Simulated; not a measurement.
# O6B2Bi6, r2SCAN: a self-consistent calculation at fixed positions

Program: an electronic-structure code (development build), plane waves with its own PAW datasets. The cell is a known structure type with other elements put in, at an estimated volume. It was generated, and needn't be a real material.

## Input

Lengths are in Å, energies in eV and positions fractional. Keys for the starting density, mixing and convergence are left out.

```yaml
crystal:
  lattice:
    - [9.389595, 0.0, 0.0]
    - [-4.694798, 8.131632, 0.0]
    - [0.0, 0.0, 3.821641]
  atoms:
    - { symbol: O, position: [0.5695, 0.1593, 0.25] }
    - { symbol: O, position: [0.4102, 0.5695, 0.75] }
    - { symbol: O, position: [0.8407, 0.4102, 0.25] }
    - { symbol: O, position: [0.4305, 0.8407, 0.75] }
    - { symbol: O, position: [0.5898, 0.4305, 0.25] }
    - { symbol: O, position: [0.1593, 0.5898, 0.75] }
    - { symbol: B, position: [0.6667, 0.3333, 0.25] }
    - { symbol: B, position: [0.3334, 0.6667, 0.75] }
    - { symbol: Bi, position: [0.2963, 0.3551, 0.25] }
    - { symbol: Bi, position: [0.9412, 0.2963, 0.75] }
    - { symbol: Bi, position: [0.6449, 0.9412, 0.25] }
    - { symbol: Bi, position: [0.7037, 0.6449, 0.75] }
    - { symbol: Bi, position: [0.0588, 0.7037, 0.25] }
    - { symbol: Bi, position: [0.3551, 0.0588, 0.75] }
kpoints:
  mp_grid: { grid: [3, 3, 5], shift: [0.0, 0.0, 0.0] }
magnetization:
  spin_polarized: false
scf:
  occupations: { method: fermi_dirac }
  lower_state_search: "off"
hamiltonian:
  pseudopotentials: { kind: paw }
  xc: r2scan
basis:
  ecutwfc: 500
```

## Result

- Free energy: -78188.1381 eV per cell, -5584.8670 eV per atom (its zero depends on the PAW datasets)
- Energy extrapolated to zero smearing: -78188.0644 eV per cell
- Valence electrons: 132
- k-points at the start of the run: 15
- Spin: not polarised

Electrons near each atom are the smooth valence density's integral over a sphere (radii in Å: O 0.95, B 1.15, Bi 1.40). The spheres may overlap, only waves up to 11 Å⁻¹ are summed, and the values aren't ionic charges.

| Atom | Electrons |
|---|---|
| O 1 | 5.80 |
| O 2 | 5.80 |
| O 3 | 5.80 |
| O 4 | 5.80 |
| O 5 | 5.80 |
| O 6 | 5.80 |
| B 7 | 4.80 |
| B 8 | 4.80 |
| Bi 9 | 12.58 |
| Bi 10 | 12.58 |
| Bi 11 | 12.58 |
| Bi 12 | 12.58 |
| Bi 13 | 12.58 |
| Bi 14 | 12.58 |

Long-wave Fourier components of the smooth valence density, as its integral over the cell times exp(-iG·r), in electrons:

| h k l | d, Å | Re | Im |
|---|---|---|---|
| 0 1 0 | 8.132 | -15.7 | 0.00 |
| 1 -1 0 | 8.132 | -15.7 | 0.00 |
| 1 0 0 | 8.132 | -15.7 | 0.00 |
| 1 -2 0 | 4.695 | -17.1 | 0.00 |
| 1 1 0 | 4.695 | -17.1 | 0.00 |
| 2 -1 0 | 4.695 | -17.1 | 0.00 |
| 0 2 0 | 4.066 | -2.20 | 0.00 |
| 2 -2 0 | 4.066 | -2.20 | 0.00 |
| 2 0 0 | 4.066 | -2.20 | 0.00 |
| 0 1 1 | 3.459 | -10.5 | 0.00 |
| 0 1 -1 | 3.459 | 10.5 | 0.00 |
| 1 -1 1 | 3.459 | -10.5 | 0.00 |
| 1 -1 -1 | 3.459 | 10.5 | 0.00 |
| 1 0 1 | 3.459 | 10.5 | 0.00 |

This state isn't known to be the ground state.
